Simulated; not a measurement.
# Pd10Rb6, r2SCAN: a self-consistent calculation at fixed positions

Program: an electronic-structure code (development build), plane waves with its own PAW datasets. The cell is a known structure type with other elements put in, at an estimated volume. It was generated, and needn't be a real material.

## Input

Lengths are in Å, energies in eV and positions fractional. Keys for the starting density, mixing and convergence are left out.

```yaml
crystal:
  lattice:
    - [12.139092, 0.0, 0.0]
    - [0.0, 6.168686, 0.0]
    - [0.0, 0.0, 4.669475]
  atoms:
    - { symbol: Pd, position: [0.23, 0.09, 0.0] }
    - { symbol: Pd, position: [0.77, 0.91, 0.0] }
    - { symbol: Pd, position: [0.73, 0.41, 0.0] }
    - { symbol: Pd, position: [0.27, 0.59, 0.0] }
    - { symbol: Rb, position: [0.15, 0.34, 0.5] }
    - { symbol: Rb, position: [0.85, 0.66, 0.5] }
    - { symbol: Rb, position: [0.65, 0.16, 0.5] }
    - { symbol: Rb, position: [0.35, 0.84, 0.5] }
    - { symbol: Pd, position: [0.0, 0.5, 0.0] }
    - { symbol: Pd, position: [0.5, 0.0, 0.0] }
    - { symbol: Pd, position: [0.39, 0.32, 0.5] }
    - { symbol: Pd, position: [0.61, 0.68, 0.5] }
    - { symbol: Pd, position: [0.89, 0.18, 0.5] }
    - { symbol: Pd, position: [0.11, 0.82, 0.5] }
    - { symbol: Rb, position: [0.0, 0.0, 0.0] }
    - { symbol: Rb, position: [0.5, 0.5, 0.0] }
kpoints:
  mp_grid: { grid: [2, 3, 4], shift: [0.5, 0.0, 0.5] }
magnetization:
  spin_polarized: false
scf:
  occupations: { method: cold, width: 0.0162 }
  lower_state_search: "off"
hamiltonian:
  pseudopotentials: { kind: paw }
  xc: r2scan
basis:
  ecutwfc: 500
```

## Result

- Free energy: -89515.5570 eV per cell, -5594.7223 eV per atom (its zero depends on the PAW datasets)
- Energy extrapolated to zero smearing: -89515.5564 eV per cell
- Valence electrons: 234
- k-points at the start of the run: 4
- Spin: not polarised

Electrons near each atom are the smooth valence density's integral over a sphere (radii in Å: Pd 1.40, Rb 1.40). The spheres may overlap, only waves up to 11 Å⁻¹ are summed, and the values aren't ionic charges.

| Atom | Electrons |
|---|---|
| Pd 1 | 17.16 |
| Pd 2 | 17.16 |
| Pd 3 | 17.16 |
| Pd 4 | 17.16 |
| Rb 5 | 7.62 |
| Rb 6 | 7.62 |
| Rb 7 | 7.62 |
| Rb 8 | 7.62 |
| Pd 9 | 17.13 |
| Pd 10 | 17.13 |
| Pd 11 | 17.18 |
| Pd 12 | 17.18 |
| Pd 13 | 17.18 |
| Pd 14 | 17.18 |
| Rb 15 | 7.67 |
| Rb 16 | 7.67 |

Long-wave Fourier components of the smooth valence density, as its integral over the cell times exp(-iG·r), in electrons:

| h k l | d, Å | Re | Im |
|---|---|---|---|
| 2 0 0 | 6.069 | -12.7 | 0.00 |
| 1 1 0 | 5.499 | 0.84 | 0.00 |
| 1 -1 0 | 5.499 | 0.84 | 0.00 |
| 0 0 1 | 4.670 | 17.5 | 0.00 |
| 2 1 0 | 4.326 | 24.9 | 0.00 |
| 2 -1 0 | 4.326 | -24.9 | 0.00 |
| 2 0 1 | 3.701 | -18.6 | 0.00 |
| 2 0 -1 | 3.701 | -18.6 | 0.00 |
| 1 1 1 | 3.559 | -21.8 | 0.00 |
| 1 1 -1 | 3.559 | -21.8 | 0.00 |
| 1 -1 1 | 3.559 | -21.8 | 0.00 |
| 1 -1 -1 | 3.559 | -21.8 | 0.00 |
| 3 1 0 | 3.383 | -32.7 | 0.00 |
| 3 -1 0 | 3.383 | -32.7 | 0.00 |

This state isn't known to be the ground state.
